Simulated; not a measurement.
# Ir2Ni2Eu2, PBE: a self-consistent calculation at fixed positions

Program: an electronic-structure code (development build), plane waves with its own PAW datasets. The cell is a known structure type with other elements put in, at an estimated volume. It was generated, and needn't be a real material.

## Input

Lengths are in Å, energies in eV and positions fractional. Keys for the starting density, mixing and convergence are left out.

```yaml
crystal:
  lattice:
    - [2.08127, 3.604863, 0.0]
    - [-2.08127, 3.604863, 0.0]
    - [0.0, 0.0, 7.565499]
  atoms:
    - { symbol: Ir, position: [0.3333, 0.3334, 0.25] }
    - { symbol: Ir, position: [0.6666, 0.6667, 0.75] }
    - { symbol: Ni, position: [0.3333, 0.3334, 0.75] }
    - { symbol: Ni, position: [0.6666, 0.6667, 0.25] }
    - { symbol: Eu, position: [0.0, 0.0, 0.0] }
    - { symbol: Eu, position: [0.0, 0.0, 0.5] }
kpoints:
  mp_grid: { grid: [5, 5, 3], shift: [0.0, 0.0, 0.0] }
magnetization:
  spin_polarized: false
scf:
  occupations: { method: fermi_dirac }
  lower_state_search: "off"
hamiltonian:
  pseudopotentials: { kind: paw }
  xc: pbe
basis:
  ecutwfc: 420
```

## Result

- Free energy: -53072.4635 eV per cell, -8845.4106 eV per atom (its zero depends on the PAW datasets)
- Energy extrapolated to zero smearing: -53071.6273 eV per cell
- Valence electrons: 104
- k-points at the start of the run: 18
- Spin: not polarised

Electrons near each atom are the smooth valence density's integral over a sphere (radii in Å: Ir 1.40, Ni 1.38, Eu 1.40). The spheres may overlap, only waves up to 11 Å⁻¹ are summed, and the values aren't ionic charges.

| Atom | Electrons |
|---|---|
| Ir 1 | 16.03 |
| Ir 2 | 16.03 |
| Ni 3 | 17.92 |
| Ni 4 | 17.92 |
| Eu 5 | 14.82 |
| Eu 6 | 14.82 |

Long-wave Fourier components of the smooth valence density, as its integral over the cell times exp(-iG·r), in electrons:

| h k l | d, Å | Re | Im |
|---|---|---|---|
| 0 0 2 | 3.783 | -30.9 | 0.00 |
| 0 1 0 | 3.605 | -4.10 | 0.01 |
| 1 0 0 | 3.605 | -4.10 | -0.01 |
| 1 1 0 | 3.605 | -4.09 | 0.00 |
| 0 1 1 | 3.254 | 5.85 | 0.00 |
| 0 1 -1 | 3.254 | -5.85 | 0.00 |
| 1 0 1 | 3.254 | 5.85 | 0.00 |
| 1 0 -1 | 3.254 | -5.85 | 0.00 |
| 1 1 1 | 3.254 | -5.85 | 0.00 |
| 1 1 -1 | 3.254 | 5.85 | 0.00 |
| 0 1 2 | 2.610 | 37.8 | -0.01 |
| 0 1 -2 | 2.610 | 37.8 | -0.01 |
| 1 0 2 | 2.610 | 37.8 | 0.01 |
| 1 0 -2 | 2.610 | 37.8 | 0.01 |

This state isn't known to be the ground state.
